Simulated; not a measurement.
# Cu2As2O6, r2SCAN: a self-consistent calculation at fixed positions

Program: an electronic-structure code (development build), plane waves with its own PAW datasets. The cell is a crystal's, with a point defect. It was generated, and needn't be a real material.

## Input

Lengths are in Å, energies in eV and positions fractional. Keys for the starting density, mixing and convergence are left out.

```yaml
crystal:
  lattice:
    - [3.601738, 4.151668, 0.084612]
    - [3.616011, -4.163909, -0.023795]
    - [1.669972, -0.06271, -4.63734]
  atoms:
    - { symbol: Cu, position: [0.321743, 0.683952, 0.528106], spin: 1.0 }
    - { symbol: Cu, position: [0.67071, 0.314912, 0.492566], spin: -1.0 }
    - { symbol: As, position: [0.189919, 0.211915, 0.113919] }
    - { symbol: As, position: [0.774509, 0.804172, 0.915128] }
    - { symbol: O, position: [0.001144, 0.007555, 0.005037] }
    - { symbol: O, position: [0.606901, 0.590991, 0.240378] }
    - { symbol: O, position: [0.397147, 0.078272, 0.293583] }
    - { symbol: O, position: [0.925269, 0.593806, 0.715305] }
    - { symbol: O, position: [0.603173, 0.95307, 0.681479] }
    - { symbol: O, position: [0.058869, 0.38686, 0.330003] }
kpoints:
  mp_grid: { grid: [4, 4, 4], shift: [0.5, 0.0, 0.5] }
magnetization:
  spin_polarized: true
scf:
  occupations: { method: fermi_dirac }
hamiltonian:
  pseudopotentials: { kind: paw }
  xc: r2scan
basis:
  ecutwfc: 500
```

## Result

- Free energy: -26394.8020 eV per cell, -2639.4802 eV per atom (its zero depends on the PAW datasets)
- Energy extrapolated to zero smearing: -26394.7604 eV per cell
- Valence electrons: 104
- k-points at the start of the run: 32
- Spin: collinear
- Total spin moment of the cell: about -1.9 μB

Electrons near each atom are the smooth valence density's integral over a sphere (radii in Å: Cu 1.40, As 1.40, O 0.95). The spheres may overlap, only waves up to 11 Å⁻¹ are summed, and the values aren't ionic charges. The spin moments are the program's own, from other spheres that don't overlap.

| Atom | Electrons | Spin moment, μB |
|---|---|---|
| Cu 1 | 18.15 | -0.45 |
| Cu 2 | 18.68 | -0.56 |
| As 3 | 15.78 | -0.04 |
| As 4 | 15.63 | 0.00 |
| O 5 | 5.92 | -0.03 |
| O 6 | 5.80 | -0.10 |
| O 7 | 5.71 | -0.16 |
| O 8 | 5.58 | -0.08 |
| O 9 | 5.70 | -0.06 |
| O 10 | 5.70 | -0.17 |

Long-wave Fourier components of the smooth valence density, as its integral over the cell times exp(-iG·r), in electrons:

| h k l | d, Å | Re | Im |
|---|---|---|---|
| 1 0 0 | 5.283 | -6.55 | 4.12 |
| 0 1 0 | 5.255 | -4.36 | 0.69 |
| 0 0 1 | 4.650 | -15.2 | -4.95 |
| 1 -1 0 | 4.157 | 2.43 | 2.52 |
| 0 1 1 | 4.075 | -0.33 | 4.77 |
| 1 0 1 | 3.999 | 7.56 | 3.48 |
| 1 1 0 | 3.406 | 0.06 | -5.15 |
| 1 1 1 | 3.321 | -47.8 | -0.45 |
| 1 -1 -1 | 3.140 | 45.4 | 10.1 |
| 1 0 -1 | 3.137 | 35.3 | 0.12 |
| 0 1 -1 | 3.091 | 40.0 | -0.85 |
| 1 -1 1 | 3.060 | 39.0 | -6.44 |
| 2 0 0 | 2.642 | -18.6 | -7.58 |
| 0 2 0 | 2.627 | -20.1 | -3.50 |

This state isn't known to be the ground state.
